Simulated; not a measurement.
# Be3F6, r2SCAN: a self-consistent calculation at fixed positions

Program: an electronic-structure code (development build), plane waves with its own PAW datasets. The cell is strained, with displaced atoms. It was generated, and needn't be a real material.

## Input

Lengths are in Å, energies in eV and positions fractional. Keys for the starting density, mixing and convergence are left out.

```yaml
crystal:
  lattice:
    - [2.414515, 4.309021, 0.017594]
    - [-2.367842, 4.282074, -0.050044]
    - [0.074264, -0.020571, 5.323035]
  atoms:
    - { symbol: Be, position: [0.486443, 0.50881, 0.005443] }
    - { symbol: Be, position: [0.501778, 0.009591, 0.318782] }
    - { symbol: Be, position: [0.035991, 0.472091, 0.664849] }
    - { symbol: F, position: [0.197979, 0.231692, 0.503767] }
    - { symbol: F, position: [0.798669, 0.429088, 0.836148] }
    - { symbol: F, position: [0.572669, 0.195359, 0.158744] }
    - { symbol: F, position: [0.808743, 0.775154, 0.487723] }
    - { symbol: F, position: [0.215736, 0.562623, 0.84461] }
    - { symbol: F, position: [0.453457, 0.765127, 0.161024] }
kpoints:
  mp_grid: { grid: [4, 4, 4], shift: [0.5, 0.0, 0.0] }
magnetization:
  spin_polarized: false
scf:
  occupations: { method: fermi_dirac, width: 0.0129 }
  lower_state_search: "off"
hamiltonian:
  pseudopotentials: { kind: paw }
  xc: r2scan
total_charge: -1
basis:
  ecutwfc: 500
```

## Result

- Free energy: -5144.3856 eV per cell, -571.5984 eV per atom (its zero depends on the PAW datasets)
- Energy extrapolated to zero smearing: -5144.3850 eV per cell
- Valence electrons: 49
- k-points at the start of the run: 32
- Spin: not polarised

Electrons near each atom are the smooth valence density's integral over a sphere (radii in Å: Be 1.31, F 0.96). The spheres may overlap, only waves up to 11 Å⁻¹ are summed, and the values aren't ionic charges.

| Atom | Electrons |
|---|---|
| Be 1 | 6.20 |
| Be 2 | 5.75 |
| Be 3 | 7.08 |
| F 4 | 6.94 |
| F 5 | 6.85 |
| F 6 | 6.90 |
| F 7 | 6.84 |
| F 8 | 6.90 |
| F 9 | 6.91 |

Long-wave Fourier components of the smooth valence density, as its integral over the cell times exp(-iG·r), in electrons:

| h k l | d, Å | Re | Im |
|---|---|---|---|
| 0 0 1 | 5.321 | 1.02 | -0.39 |
| 1 1 0 | 4.295 | -7.98 | 0.63 |
| 1 0 0 | 4.197 | -4.88 | 0.52 |
| 0 1 0 | 4.158 | -7.79 | -0.12 |
| 1 1 -1 | 3.355 | 12.6 | -0.42 |
| 1 0 1 | 3.330 | -7.32 | 12.6 |
| 1 1 1 | 3.329 | 13.7 | 0.14 |
| 0 1 -1 | 3.322 | -7.59 | 12.1 |
| 1 0 -1 | 3.263 | -9.88 | -12.0 |
| 0 1 1 | 3.232 | -5.00 | -11.5 |
| 0 0 2 | 2.661 | 1.50 | 0.45 |
| 2 1 0 | 2.469 | -2.62 | 0.04 |
| 1 2 0 | 2.445 | -1.50 | 2.08 |
| 1 -1 0 | 2.390 | -1.99 | 1.70 |

This state isn't known to be the ground state.
